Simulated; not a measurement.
# As2I6, r2SCAN: a self-consistent calculation at fixed positions

Program: an electronic-structure code (development build), plane waves with its own PAW datasets. The cell is strained, with displaced atoms. It was generated, and needn't be a real material.

## Input

Lengths are in Å, energies in eV and positions fractional. Keys for the starting density, mixing and convergence are left out.

```yaml
crystal:
  lattice:
    - [3.09939, -2.396902, -5.893799]
    - [0.038801, 3.925508, -5.898077]
    - [4.967284, 6.309829, -0.066522]
  atoms:
    - { symbol: As, position: [0.231011, 0.529736, 0.628052] }
    - { symbol: As, position: [0.866825, 0.343334, 0.438704] }
    - { symbol: I, position: [0.438475, 0.770001, 0.26503] }
    - { symbol: I, position: [0.761961, 0.170724, 0.255272] }
    - { symbol: I, position: [0.084827, 0.458751, 0.301199] }
    - { symbol: I, position: [0.574106, 0.206621, 0.703264] }
    - { symbol: I, position: [0.220364, 0.82641, 0.761797] }
    - { symbol: I, position: [0.943516, 0.505421, 0.712673] }
kpoints:
  mp_grid: { grid: [3, 4, 3], shift: [0.5, 0.0, 0.5] }
magnetization:
  spin_polarized: false
scf:
  occupations: { method: fermi_dirac }
  lower_state_search: "off"
hamiltonian:
  pseudopotentials: { kind: paw }
  xc: r2scan
basis:
  ecutwfc: 500
```

## Result

- Free energy: -54893.5658 eV per cell, -6861.6957 eV per atom (its zero depends on the PAW datasets)
- Energy extrapolated to zero smearing: -54893.5651 eV per cell
- Valence electrons: 132
- k-points at the start of the run: 19
- Spin: not polarised

Electrons near each atom are the smooth valence density's integral over a sphere (radii in Å: As 1.40, I 1.40). The spheres may overlap, only waves up to 11 Å⁻¹ are summed, and the values aren't ionic charges.

| Atom | Electrons |
|---|---|
| As 1 | 14.70 |
| As 2 | 14.33 |
| I 3 | 15.10 |
| I 4 | 15.10 |
| I 5 | 15.35 |
| I 6 | 15.36 |
| I 7 | 15.07 |
| I 8 | 15.32 |

Long-wave Fourier components of the smooth valence density, as its integral over the cell times exp(-iG·r), in electrons:

| h k l | d, Å | Re | Im |
|---|---|---|---|
| 0 0 1 | 6.905 | -35.5 | 4.24 |
| 1 1 0 | 5.880 | 10.2 | 1.59 |
| 0 1 1 | 5.861 | 14.7 | 7.79 |
| 1 0 0 | 5.855 | 13.7 | -4.43 |
| 1 1 1 | 5.308 | -19.6 | -1.97 |
| 0 1 0 | 5.248 | -28.3 | -10.6 |
| 1 0 -1 | 5.244 | -28.5 | -3.43 |
| 0 1 2 | 3.957 | 1.56 | -1.88 |
| 1 0 1 | 3.955 | 6.07 | 0.17 |
| 1 1 -1 | 3.944 | 23.0 | 0.34 |
| 1 2 1 | 3.542 | -7.49 | 3.90 |
| 2 1 0 | 3.538 | -15.2 | -3.89 |
| 1 -1 -1 | 3.512 | -16.4 | -7.28 |
| 0 0 2 | 3.453 | -54.2 | -3.26 |

This state isn't known to be the ground state.
